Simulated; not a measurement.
# Ge2Zr2Se2, PBE: a self-consistent calculation at fixed positions

Program: an electronic-structure code (development build), plane waves with its own PAW datasets. The cell is disordered. It was generated, and needn't be a real material.

## Input

Lengths are in Å, energies in eV and positions fractional. Keys for the starting density, mixing and convergence are left out.

```yaml
crystal:
  lattice:
    - [4.769827, 0.285031, 0.760827]
    - [0.669889, 4.821916, -0.186127]
    - [-0.450449, 0.228841, 5.196318]
  atoms:
    - { symbol: Ge, position: [0.419744, 0.585113, 0.958714] }
    - { symbol: Ge, position: [0.063537, 0.366465, 0.211814] }
    - { symbol: Zr, position: [0.547524, 0.687139, 0.442744] }
    - { symbol: Zr, position: [0.791013, 0.113062, 0.762879] }
    - { symbol: Se, position: [0.05585, 0.558397, 0.670351] }
    - { symbol: Se, position: [0.015702, 0.876433, 0.210155] }
kpoints:
  mp_grid: { grid: [4, 4, 4], shift: [0.5, 0.0, 0.5] }
magnetization:
  spin_polarized: false
scf:
  occupations: { method: fermi_dirac }
  lower_state_search: "off"
hamiltonian:
  pseudopotentials: { kind: paw }
  xc: pbe
basis:
  ecutwfc: 420
```

## Result

- Free energy: -27894.8490 eV per cell, -4649.1415 eV per atom (its zero depends on the PAW datasets)
- Energy extrapolated to zero smearing: -27894.7706 eV per cell
- Valence electrons: 84
- k-points at the start of the run: 32
- Spin: not polarised

Electrons near each atom are the smooth valence density's integral over a sphere (radii in Å: Ge 1.40, Zr 1.40, Se 1.40). The spheres may overlap, only waves up to 11 Å⁻¹ are summed, and the values aren't ionic charges.

| Atom | Electrons |
|---|---|
| Ge 1 | 13.29 |
| Ge 2 | 13.16 |
| Zr 3 | 10.12 |
| Zr 4 | 9.99 |
| Se 5 | 15.39 |
| Se 6 | 15.39 |

Long-wave Fourier components of the smooth valence density, as its integral over the cell times exp(-iG·r), in electrons:

| h k l | d, Å | Re | Im |
|---|---|---|---|
| 0 0 1 | 5.205 | 3.48 | -3.97 |
| 0 1 0 | 4.784 | -17.8 | 13.9 |
| 1 0 0 | 4.738 | 20.3 | -5.13 |
| 1 1 0 | 3.738 | 8.09 | 7.60 |
| 1 0 1 | 3.646 | -8.91 | -15.1 |
| 0 1 -1 | 3.559 | -2.21 | 4.18 |
| 0 1 1 | 3.486 | 2.02 | -10.3 |
| 1 0 -1 | 3.378 | 3.29 | 3.70 |
| 1 1 1 | 3.102 | 4.26 | 3.06 |
| 1 -1 0 | 3.088 | -0.83 | 19.2 |
| 1 1 -1 | 2.975 | 22.0 | 2.46 |
| 1 -1 1 | 2.733 | 2.62 | -10.3 |
| 0 0 2 | 2.603 | -15.3 | -8.78 |
| 1 -1 -1 | 2.585 | 11.0 | 18.3 |

This state isn't known to be the ground state.
